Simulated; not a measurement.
# Ti2Si4, PBE: a self-consistent calculation at fixed positions

Program: an electronic-structure code (development build), plane waves with its own PAW datasets. The cell is a known structure type with other elements put in, then strained and with its atoms displaced. It was generated, and needn't be a real material.

## Input

Lengths are in Å, energies in eV and positions fractional. Keys for the starting density, mixing and convergence are left out.

```yaml
crystal:
  lattice:
    - [-0.055979, 3.80238, -0.005125]
    - [3.807943, -0.055979, 0.044195]
    - [1.79915, 1.88211, -6.37857]
  atoms:
    - { symbol: Ti, position: [0.007518, 0.971024, 0.995099] }
    - { symbol: Ti, position: [0.814936, 0.313607, 0.478072] }
    - { symbol: Si, position: [0.4718, 0.471122, 0.184153] }
    - { symbol: Si, position: [0.138163, 0.65812, 0.683342] }
    - { symbol: Si, position: [0.352646, 0.801732, 0.353107] }
    - { symbol: Si, position: [0.541131, 0.60612, 0.820071] }
kpoints:
  mp_grid: { grid: [5, 5, 3], shift: [0.5, 0.5, 0.5] }
magnetization:
  spin_polarized: false
scf:
  occupations: { method: fermi_dirac }
  lower_state_search: "off"
hamiltonian:
  pseudopotentials: { kind: paw }
  xc: pbe
basis:
  ecutwfc: 420
```

## Result

- Free energy: -7539.9468 eV per cell, -1256.6578 eV per atom (its zero depends on the PAW datasets)
- Energy extrapolated to zero smearing: -7539.8592 eV per cell
- Valence electrons: 40
- k-points at the start of the run: 38
- Spin: not polarised

Electrons near each atom are the smooth valence density's integral over a sphere (radii in Å: Ti 1.40, Si 1.40). The spheres may overlap, only waves up to 11 Å⁻¹ are summed, and the values aren't ionic charges.

| Atom | Electrons |
|---|---|
| Ti 1 | 10.81 |
| Ti 2 | 10.90 |
| Si 3 | 4.07 |
| Si 4 | 4.26 |
| Si 5 | 4.22 |
| Si 6 | 4.04 |

Long-wave Fourier components of the smooth valence density, as its integral over the cell times exp(-iG·r), in electrons:

| h k l | d, Å | Re | Im |
|---|---|---|---|
| 0 0 1 | 6.397 | -0.48 | -0.81 |
| 0 1 0 | 3.672 | 1.37 | -2.22 |
| 1 0 1 | 3.646 | 4.35 | -4.83 |
| 1 0 0 | 3.642 | 8.42 | 4.68 |
| 0 1 1 | 3.625 | 7.94 | 7.70 |
| 0 0 2 | 3.198 | 12.0 | 2.97 |
| 0 1 -1 | 2.873 | 10.7 | 6.91 |
| 1 0 2 | 2.841 | 8.82 | 6.66 |
| 1 0 -1 | 2.834 | 2.90 | -6.72 |
| 0 1 2 | 2.807 | 6.37 | -5.43 |
| 1 -1 0 | 2.730 | -0.24 | -0.92 |
| 1 1 1 | 2.651 | 1.04 | 4.75 |
| 1 -1 1 | 2.528 | 13.5 | -0.59 |
| 1 -1 -1 | 2.494 | 13.0 | -2.34 |

This state isn't known to be the ground state.
